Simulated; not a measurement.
# ErFe2Sn2, a composed functional: a self-consistent calculation at fixed positions

Program: an electronic-structure code (development build), plane waves with its own PAW datasets. The cell is a known structure type with other elements put in, then strained and with its atoms displaced. It was generated, and needn't be a real material.

## Input

Lengths are in Å, energies in eV and positions fractional. Keys for the starting density, mixing and convergence are left out.

```yaml
crystal:
  lattice:
    - [-0.025592, 3.824131, 0.007857]
    - [3.739667, -0.025592, 0.131375]
    - [1.617771, 1.88496, -6.667472]
  atoms:
    - { symbol: Er, position: [0.999095, 0.978595, 0.010938] }
    - { symbol: Fe, position: [0.789994, 0.306293, 0.49836] }
    - { symbol: Fe, position: [0.247725, 0.758047, 0.485144] }
    - { symbol: Sn, position: [0.357862, 0.27596, 0.281861] }
    - { symbol: Sn, position: [0.582709, 0.601268, 0.749772] }
kpoints:
  mp_grid: { grid: [5, 5, 3], shift: [0.5, 0.5, 0.5] }
magnetization:
  spin_polarized: false
scf:
  occupations: { method: fermi_dirac }
  lower_state_search: "off"
hamiltonian:
  pseudopotentials: { kind: paw }
  xc: { exchange: { rpbe: 0.88, slater: 0.12 }, correlation: lyp }
basis:
  ecutwfc: 420
```

## Result

- Free energy: -33004.2609 eV per cell, -6600.8522 eV per atom (its zero depends on the PAW datasets)
- Energy extrapolated to zero smearing: -33003.8795 eV per cell
- Valence electrons: 82
- k-points at the start of the run: 38
- Spin: not polarised

Electrons near each atom are the smooth valence density's integral over a sphere (radii in Å: Er 1.40, Fe 1.40, Sn 1.40). The spheres may overlap, only waves up to 11 Å⁻¹ are summed, and the values aren't ionic charges.

| Atom | Electrons |
|---|---|
| Er 1 | 20.06 |
| Fe 2 | 16.12 |
| Fe 3 | 16.19 |
| Sn 4 | 12.92 |
| Sn 5 | 12.63 |

Long-wave Fourier components of the smooth valence density, as its integral over the cell times exp(-iG·r), in electrons:

| h k l | d, Å | Re | Im |
|---|---|---|---|
| 0 0 1 | 6.724 | -12.4 | -2.66 |
| 1 0 0 | 3.683 | 5.36 | -3.04 |
| 1 0 1 | 3.673 | 1.03 | -1.70 |
| 0 1 0 | 3.664 | 3.18 | -0.79 |
| 0 1 1 | 3.533 | 6.51 | -3.87 |
| 0 0 2 | 3.362 | 22.4 | 3.89 |
| 0 1 -1 | 2.974 | 29.6 | 9.13 |
| 1 0 -1 | 2.916 | 23.2 | 4.66 |
| 1 0 2 | 2.902 | 32.8 | -2.14 |
| 0 1 2 | 2.774 | 18.8 | 2.40 |
| 1 -1 0 | 2.689 | 5.80 | -6.33 |
| 1 1 1 | 2.653 | 6.89 | 13.0 |
| 1 -1 1 | 2.539 | 27.7 | 1.93 |
| 1 1 0 | 2.514 | 29.6 | -5.62 |

This state isn't known to be the ground state.
